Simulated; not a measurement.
# Ni4Sn2V2, r2SCAN +U: a self-consistent calculation at fixed positions

Program: an electronic-structure code (development build), plane waves with its own PAW datasets. The cell is a slab in vacuum. It was generated, and needn't be a real material.

## Input

Lengths are in Å, energies in eV and positions fractional. Keys for the starting density, mixing and convergence are left out.

```yaml
crystal:
  lattice:
    - [4.506251, 0.0, 0.0]
    - [0.165314, -4.325792, 0.0]
    - [0.0, 0.0, 17.085199]
  atoms:
    - { symbol: Ni, position: [0.396554, 0.114789, 0.046877], spin: 2.0 }
    - { symbol: Ni, position: [0.838861, 0.600153, 0.217682], spin: 2.0 }
    - { symbol: Ni, position: [0.885172, 0.628326, 0.042527], spin: 2.0 }
    - { symbol: Ni, position: [0.338283, 0.09138, 0.220543], spin: 2.0 }
    - { symbol: Sn, position: [0.355809, 0.601257, 0.125409], spin: 0.0 }
    - { symbol: Sn, position: [0.851994, 0.06529, 0.307073], spin: 0.0 }
    - { symbol: V, position: [0.848571, 0.10132, 0.135814], spin: 2.0 }
    - { symbol: V, position: [0.362864, 0.577334, 0.30982], spin: 2.0 }
kpoints:
  mp_grid: { grid: [4, 4, 1], shift: [0.5, 0.5, 0.0] }
magnetization:
  spin_polarized: true
scf:
  occupations: { method: fermi_dirac }
hamiltonian:
  pseudopotentials: { kind: paw }
  xc: r2scan
  hubbard:
    projectors: all-electron-ortho-atomic
    sites:
      - { species: Ni, l: d, u_eff: 6.06 }
      - { species: V, l: d, u_eff: 4.98 }
basis:
  ecutwfc: 500
```

## Result

- Free energy: -41276.9506 eV per cell, -5159.6188 eV per atom (its zero depends on the PAW datasets)
- Energy extrapolated to zero smearing: -41276.9107 eV per cell
- Valence electrons: 126
- k-points at the start of the run: 8
- Spin: collinear
- Total spin moment of the cell: about 10.0 μB

Electrons near each atom are the smooth valence density's integral over a sphere (radii in Å: Ni 1.38, Sn 1.40, V 1.40). The spheres may overlap, only waves up to 11 Å⁻¹ are summed, and the values aren't ionic charges. The spin moments are the program's own, from other spheres that don't overlap.

| Atom | Electrons | Spin moment, μB |
|---|---|---|
| Ni 1 | 17.36 | 0.99 |
| Ni 2 | 17.69 | 0.97 |
| Ni 3 | 17.28 | 1.00 |
| Ni 4 | 17.67 | 0.97 |
| Sn 5 | 12.54 | -0.05 |
| Sn 6 | 12.41 | -0.09 |
| V 7 | 12.11 | 2.71 |
| V 8 | 11.70 | 2.67 |

Long-wave Fourier components of the smooth valence density, as its integral over the cell times exp(-iG·r), in electrons:

| h k l | d, Å | Re | Im |
|---|---|---|---|
| 0 0 1 | 17.085 | 49.7 | -88.9 |
| 0 0 2 | 8.543 | -23.1 | -39.7 |
| 0 0 3 | 5.695 | 6.48 | -1.09 |
| 1 0 0 | 4.503 | -1.42 | 1.83 |
| 1 0 1 | 4.354 | 0.22 | 1.39 |
| 1 0 -1 | 4.354 | -2.08 | -0.21 |
| 0 1 0 | 4.326 | 2.03 | 2.25 |
| 0 0 4 | 4.271 | 17.4 | -24.0 |
| 0 1 1 | 4.194 | 0.88 | -0.61 |
| 0 1 -1 | 4.194 | -0.91 | 3.47 |
| 1 0 2 | 3.983 | -0.59 | 0.34 |
| 1 0 -2 | 3.983 | -0.94 | -1.22 |
| 0 1 2 | 3.859 | -1.49 | 0.61 |
| 0 1 -2 | 3.859 | -1.98 | 1.32 |

A later search on this cell and these settings reached a state 17 meV per atom lower, so the state above isn't the ground state.
